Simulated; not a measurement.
# O6Ba2Cl2, a composed functional: a self-consistent calculation at fixed positions

Program: an electronic-structure code (development build), plane waves with its own PAW datasets. The cell is a known structure type with other elements put in, at an estimated volume. It was generated, and needn't be a real material.

## Input

Lengths are in Å, energies in eV and positions fractional. Keys for the starting density, mixing and convergence are left out.

```yaml
crystal:
  lattice:
    - [4.553491, 0.0, 0.0]
    - [0.0, 5.84101, 0.0]
    - [-1.971329, 0.0, 6.698016]
  atoms:
    - { symbol: O, position: [0.179, 0.012, 0.326] }
    - { symbol: O, position: [0.821, 0.512, 0.674] }
    - { symbol: O, position: [0.821, 0.988, 0.674] }
    - { symbol: O, position: [0.179, 0.488, 0.326] }
    - { symbol: O, position: [0.657, 0.25, 0.108] }
    - { symbol: O, position: [0.343, 0.75, 0.892] }
    - { symbol: Ba, position: [0.3382, 0.25, 0.6888] }
    - { symbol: Ba, position: [0.6618, 0.75, 0.3112] }
    - { symbol: Cl, position: [0.0704, 0.25, 0.1488] }
    - { symbol: Cl, position: [0.9296, 0.75, 0.8512] }
kpoints:
  mp_grid: { grid: [4, 3, 3], shift: [0.0, 0.5, 0.0] }
magnetization:
  spin_polarized: false
scf:
  occupations: { method: fermi_dirac }
  lower_state_search: "off"
hamiltonian:
  pseudopotentials: { kind: paw }
  xc: { exchange: { pbe: 0.48, rpw86: 0.52 }, correlation: lyp }
basis:
  ecutwfc: 420
```

## Result

- Free energy: -17544.6095 eV per cell, -1754.4609 eV per atom (its zero depends on the PAW datasets)
- Energy extrapolated to zero smearing: -17544.4854 eV per cell
- Valence electrons: 70
- k-points at the start of the run: 14
- Spin: not polarised

Electrons near each atom are the smooth valence density's integral over a sphere (radii in Å: O 0.95, Ba 1.40, Cl 1.28). The spheres may overlap, only waves up to 11 Å⁻¹ are summed, and the values aren't ionic charges.

| Atom | Electrons |
|---|---|
| O 1 | 5.54 |
| O 2 | 5.54 |
| O 3 | 5.54 |
| O 4 | 5.54 |
| O 5 | 5.48 |
| O 6 | 5.48 |
| Ba 7 | 7.34 |
| Ba 8 | 7.34 |
| Cl 9 | 6.42 |
| Cl 10 | 6.42 |

Long-wave Fourier components of the smooth valence density, as its integral over the cell times exp(-iG·r), in electrons:

| h k l | d, Å | Re | Im |
|---|---|---|---|
| 0 0 1 | 6.698 | -0.40 | 0.00 |
| 0 1 1 | 4.402 | -4.92 | 0.00 |
| 0 1 -1 | 4.402 | 4.92 | 0.00 |
| 1 0 0 | 4.368 | 5.68 | 0.00 |
| 1 0 -1 | 4.249 | 4.19 | 0.00 |
| 1 1 0 | 3.498 | -4.07 | 0.00 |
| 1 -1 0 | 3.498 | 4.07 | 0.00 |
| 1 1 -1 | 3.436 | 14.5 | 0.00 |
| 1 -1 -1 | 3.436 | -14.5 | 0.00 |
| 0 0 2 | 3.349 | -17.0 | 0.00 |
| 1 0 1 | 3.262 | -8.65 | 0.00 |
| 1 0 -2 | 3.116 | -18.1 | 0.00 |
| 0 2 0 | 2.921 | -3.90 | 0.00 |
| 0 1 2 | 2.905 | -17.7 | 0.00 |

This state isn't known to be the ground state.
